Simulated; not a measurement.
# Y3C2O8H, r2SCAN: a self-consistent calculation at fixed positions

Program: an electronic-structure code (development build), plane waves with its own PAW datasets. The cell is a crystal's, with a point defect. It was generated, and needn't be a real material.

## Input

Lengths are in Å, energies in eV and positions fractional. Keys for the starting density, mixing and convergence are left out.

```yaml
crystal:
  lattice:
    - [5.373419, 0.208545, 0.012463]
    - [-2.506104, 4.327141, -0.003964]
    - [-2.611728, 1.37597, 5.93023]
  atoms:
    - { symbol: "Y", position: [0.989711, 0.989099, 0.994726] }
    - { symbol: "Y", position: [0.220082, 0.80273, 0.590573] }
    - { symbol: "Y", position: [0.801441, 0.227391, 0.40072] }
    - { symbol: C, position: [0.405153, 0.582844, 0.205876] }
    - { symbol: C, position: [0.595256, 0.449552, 0.796902] }
    - { symbol: O, position: [0.335253, 0.700762, 0.97489] }
    - { symbol: O, position: [0.664805, 0.341365, 0.003492] }
    - { symbol: O, position: [0.282289, 0.732529, 0.288129] }
    - { symbol: O, position: [0.271519, 0.230395, 0.300731] }
    - { symbol: O, position: [0.800268, 0.758228, 0.326422] }
    - { symbol: O, position: [0.735465, 0.280263, 0.698807] }
    - { symbol: O, position: [0.251689, 0.280497, 0.686919] }
    - { symbol: O, position: [0.733046, 0.74701, 0.705847] }
    - { symbol: H, position: [0.486676, 0.570682, 0.491653] }
kpoints:
  mp_grid: { grid: [4, 4, 3], shift: [0.0, 0.0, 0.5] }
magnetization:
  spin_polarized: false
scf:
  occupations: { method: fermi_dirac }
  lower_state_search: "off"
hamiltonian:
  pseudopotentials: { kind: paw }
  xc: r2scan
total_charge: -2
basis:
  ecutwfc: 500
```

## Result

- Free energy: -16622.7147 eV per cell, -1187.3368 eV per atom (its zero depends on the PAW datasets)
- Energy extrapolated to zero smearing: -16622.6065 eV per cell
- Valence electrons: 92
- k-points at the start of the run: 26
- Spin: not polarised

Electrons near each atom are the smooth valence density's integral over a sphere (radii in Å: Y 1.40, C 1.06, O 0.95, H 0.66). The spheres may overlap, only waves up to 11 Å⁻¹ are summed, and the values aren't ionic charges.

| Atom | Electrons |
|---|---|
| Y 1 | 9.08 |
| Y 2 | 9.24 |
| Y 3 | 9.13 |
| C 4 | 4.53 |
| C 5 | 5.41 |
| O 6 | 5.92 |
| O 7 | 6.11 |
| O 8 | 5.86 |
| O 9 | 5.84 |
| O 10 | 5.75 |
| O 11 | 5.77 |
| O 12 | 5.77 |
| O 13 | 6.05 |
| H 14 | 0.63 |

Long-wave Fourier components of the smooth valence density, as its integral over the cell times exp(-iG·r), in electrons:

| h k l | d, Å | Re | Im |
|---|---|---|---|
| 0 0 1 | 5.936 | -4.96 | 0.65 |
| 1 0 0 | 4.599 | -0.85 | 0.08 |
| 1 -1 -1 | 4.296 | 0.91 | -0.98 |
| 0 1 0 | 4.290 | -1.30 | 1.86 |
| 1 0 -1 | 4.186 | 3.32 | 1.90 |
| 1 -1 0 | 3.972 | 2.76 | -1.62 |
| 0 1 1 | 3.961 | 2.83 | -0.66 |
| 1 0 1 | 3.257 | -6.69 | -0.89 |
| 0 1 -1 | 3.136 | -3.71 | 2.36 |
| 1 -1 -2 | 3.135 | -7.03 | -1.51 |
| 0 0 2 | 2.968 | -5.64 | 2.13 |
| 1 0 -2 | 2.844 | 10.6 | -0.53 |
| 1 -1 1 | 2.781 | 7.57 | 0.32 |
| 0 1 2 | 2.775 | 7.18 | 1.22 |

This state isn't known to be the ground state.
